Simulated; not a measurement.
# Sb4Br4K4, PBE: a self-consistent calculation at fixed positions

Program: an electronic-structure code (development build), plane waves with its own PAW datasets. The cell is a known structure type with other elements put in, then strained and with its atoms displaced. It was generated, and needn't be a real material.

## Input

Lengths are in Å, energies in eV and positions fractional. Keys for the starting density, mixing and convergence are left out.

```yaml
crystal:
  lattice:
    - [8.402292, -0.019127, -0.04178]
    - [-0.011427, 5.090979, 0.057547]
    - [-0.044827, 0.10335, 9.140233]
  atoms:
    - { symbol: Sb, position: [0.222952, 0.232182, 0.38195] }
    - { symbol: Sb, position: [0.289919, 0.776541, 0.89658] }
    - { symbol: Sb, position: [0.704819, 0.282738, 0.109128] }
    - { symbol: Sb, position: [0.780841, 0.778587, 0.620652] }
    - { symbol: Br, position: [0.364079, 0.252726, 0.071602] }
    - { symbol: Br, position: [0.146395, 0.770663, 0.560515] }
    - { symbol: Br, position: [0.841252, 0.24081, 0.417737] }
    - { symbol: Br, position: [0.656624, 0.724751, 0.926282] }
    - { symbol: K, position: [0.47391, 0.257466, 0.685648] }
    - { symbol: K, position: [0.976781, 0.78389, 0.156511] }
    - { symbol: K, position: [0.969238, 0.239408, 0.780072] }
    - { symbol: K, position: [0.521277, 0.719632, 0.323912] }
kpoints:
  mp_grid: { grid: [2, 4, 2], shift: [0.0, 0.0, 0.5] }
magnetization:
  spin_polarized: false
scf:
  occupations: { method: fermi_dirac }
  lower_state_search: "off"
hamiltonian:
  pseudopotentials: { kind: paw }
  xc: pbe
basis:
  ecutwfc: 420
```

## Result

- Free energy: -43223.3884 eV per cell, -3601.9490 eV per atom (its zero depends on the PAW datasets)
- Energy extrapolated to zero smearing: -43223.1977 eV per cell
- Valence electrons: 124
- k-points at the start of the run: 8
- Spin: not polarised

Electrons near each atom are the smooth valence density's integral over a sphere (radii in Å: Sb 1.40, Br 1.40, K 1.40). The spheres may overlap, only waves up to 11 Å⁻¹ are summed, and the values aren't ionic charges.

| Atom | Electrons |
|---|---|
| Sb 1 | 12.95 |
| Sb 2 | 12.96 |
| Sb 3 | 13.01 |
| Sb 4 | 12.99 |
| Br 5 | 5.99 |
| Br 6 | 5.99 |
| Br 7 | 6.01 |
| Br 8 | 6.03 |
| K 9 | 7.84 |
| K 10 | 7.84 |
| K 11 | 7.86 |
| K 12 | 7.85 |

Long-wave Fourier components of the smooth valence density, as its integral over the cell times exp(-iG·r), in electrons:

| h k l | d, Å | Re | Im |
|---|---|---|---|
| 0 0 1 | 9.138 | 0.60 | 0.54 |
| 1 0 0 | 8.402 | -2.73 | 3.10 |
| 1 0 -1 | 6.215 | -8.69 | -0.35 |
| 1 0 1 | 6.155 | -9.31 | 2.55 |
| 0 1 0 | 5.090 | 3.47 | -0.36 |
| 0 0 2 | 4.569 | 1.34 | -2.52 |
| 0 1 1 | 4.490 | -16.8 | 5.49 |
| 0 1 -1 | 4.405 | 11.2 | -0.83 |
| 1 -1 0 | 4.362 | 6.96 | -5.33 |
| 1 1 0 | 4.345 | 3.26 | -2.62 |
| 2 0 0 | 4.201 | -21.0 | 4.56 |
| 1 0 -2 | 4.031 | -31.3 | 0.43 |
| 1 0 2 | 3.998 | 28.6 | -6.14 |
| 1 -1 -1 | 3.974 | -17.0 | -3.47 |

This state isn't known to be the ground state.
